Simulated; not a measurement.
# InP, PBE: a self-consistent calculation at fixed positions

Program: an electronic-structure code (development build), plane waves with its own PAW datasets. The cell is a known structure type with other elements put in, then strained and with its atoms displaced. It was generated, and needn't be a real material.

## Input

Lengths are in Å, energies in eV and positions fractional. Keys for the starting density, mixing and convergence are left out.

```yaml
crystal:
  lattice:
    - [-0.004914, 2.968117, 2.891873]
    - [2.987759, -0.028932, 2.915891]
    - [2.964078, 2.968454, -0.005251]
  atoms:
    - { symbol: In, position: [0.948253, 0.022491, 0.012058] }
    - { symbol: P, position: [0.180729, 0.238082, 0.350675] }
kpoints:
  mp_grid: { grid: [5, 5, 5], shift: [0.0, 0.5, 0.0] }
magnetization:
  spin_polarized: false
scf:
  occupations: { method: fermi_dirac }
  lower_state_search: "off"
hamiltonian:
  pseudopotentials: { kind: paw }
  xc: pbe
basis:
  ecutwfc: 420
```

## Result

- Free energy: -6353.4747 eV per cell, -3176.7373 eV per atom (its zero depends on the PAW datasets)
- Energy extrapolated to zero smearing: -6353.4746 eV per cell
- Valence electrons: 18
- k-points at the start of the run: 63
- Spin: not polarised

Electrons near each atom are the smooth valence density's integral over a sphere (radii in Å: In 1.40, P 1.39). The spheres may overlap, only waves up to 11 Å⁻¹ are summed, and the values aren't ionic charges.

| Atom | Electrons |
|---|---|
| In 1 | 11.61 |
| P 2 | 4.64 |

Long-wave Fourier components of the smooth valence density, as its integral over the cell times exp(-iG·r), in electrons:

| h k l | d, Å | Re | Im |
|---|---|---|---|
| 0 1 0 | 3.442 | 8.49 | -3.54 |
| 0 0 1 | 3.406 | 6.89 | -2.56 |
| 1 0 0 | 3.404 | 8.88 | 0.55 |
| 1 1 1 | 3.398 | 8.55 | 3.19 |
| 1 0 1 | 2.982 | 5.52 | 2.20 |
| 0 1 1 | 2.978 | 5.81 | -0.67 |
| 1 1 0 | 2.906 | 5.76 | 0.53 |
| 1 -1 0 | 2.118 | 5.05 | 2.50 |
| 1 1 2 | 2.098 | 5.37 | -0.09 |
| 0 1 -1 | 2.092 | 5.37 | -0.09 |
| 1 2 1 | 2.087 | 5.49 | -0.19 |
| 1 0 -1 | 2.074 | 4.78 | 2.25 |
| 2 1 1 | 2.071 | 4.92 | 2.23 |
| 1 -1 1 | 1.805 | 3.67 | 1.56 |

This state isn't known to be the ground state.
